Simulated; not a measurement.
# CsP3Zn4, PBE: a self-consistent calculation at fixed positions

Program: an electronic-structure code (development build), plane waves with its own PAW datasets. The cell is disordered. It was generated, and needn't be a real material.

## Input

Lengths are in Å, energies in eV and positions fractional. Keys for the starting density, mixing and convergence are left out.

```yaml
crystal:
  lattice:
    - [5.528506, 0.022278, -1.180706]
    - [0.323325, 5.486116, 0.053463]
    - [-0.137039, -0.995701, 6.301688]
  atoms:
    - { symbol: Cs, position: [0.655425, 0.86727, 0.304738] }
    - { symbol: P, position: [0.474272, 0.45487, 0.647423] }
    - { symbol: P, position: [0.871307, 0.406201, 0.541448] }
    - { symbol: P, position: [0.188445, 0.114833, 0.490662] }
    - { symbol: Zn, position: [0.895472, 0.753636, 0.851444] }
    - { symbol: Zn, position: [0.295101, 0.383485, 0.237068] }
    - { symbol: Zn, position: [0.98719, 0.222843, 0.884202] }
    - { symbol: Zn, position: [0.508097, 0.05894, 0.817539] }
kpoints:
  mp_grid: { grid: [3, 4, 3], shift: [0.0, 0.5, 0.5] }
magnetization:
  spin_polarized: false
scf:
  occupations: { method: fermi_dirac }
  lower_state_search: "off"
hamiltonian:
  pseudopotentials: { kind: paw }
  xc: pbe
basis:
  ecutwfc: 420
```

## Result

- Free energy: -21211.6286 eV per cell, -2651.4536 eV per atom (its zero depends on the PAW datasets)
- Energy extrapolated to zero smearing: -21211.5536 eV per cell
- Valence electrons: 72
- k-points at the start of the run: 18
- Spin: not polarised

Electrons near each atom are the smooth valence density's integral over a sphere (radii in Å: Cs 1.40, P 1.39, Zn 1.40). The spheres may overlap, only waves up to 11 Å⁻¹ are summed, and the values aren't ionic charges.

| Atom | Electrons |
|---|---|
| Cs 1 | 6.72 |
| P 2 | 4.32 |
| P 3 | 4.48 |
| P 4 | 4.45 |
| Zn 5 | 11.07 |
| Zn 6 | 11.11 |
| Zn 7 | 11.14 |
| Zn 8 | 11.13 |

Long-wave Fourier components of the smooth valence density, as its integral over the cell times exp(-iG·r), in electrons:

| h k l | d, Å | Re | Im |
|---|---|---|---|
| 0 0 1 | 6.154 | 7.57 | 12.6 |
| 1 0 0 | 5.503 | 2.23 | 1.49 |
| 0 1 0 | 5.434 | 4.37 | -11.6 |
| 1 0 -1 | 4.646 | 19.2 | -4.34 |
| 0 1 -1 | 4.384 | 5.64 | -11.3 |
| 1 1 0 | 3.919 | -19.4 | 7.46 |
| 0 1 1 | 3.821 | 4.39 | 9.90 |
| 1 -1 0 | 3.816 | 9.25 | 6.26 |
| 1 1 -1 | 3.775 | -9.16 | 4.86 |
| 1 0 1 | 3.713 | -4.45 | 9.85 |
| 1 -1 -1 | 3.329 | -10.7 | 12.2 |
| 1 -1 1 | 3.163 | 9.72 | -7.58 |
| 0 0 2 | 3.077 | -15.0 | 21.2 |
| 1 0 -2 | 2.982 | 18.5 | -4.83 |

This state isn't known to be the ground state.
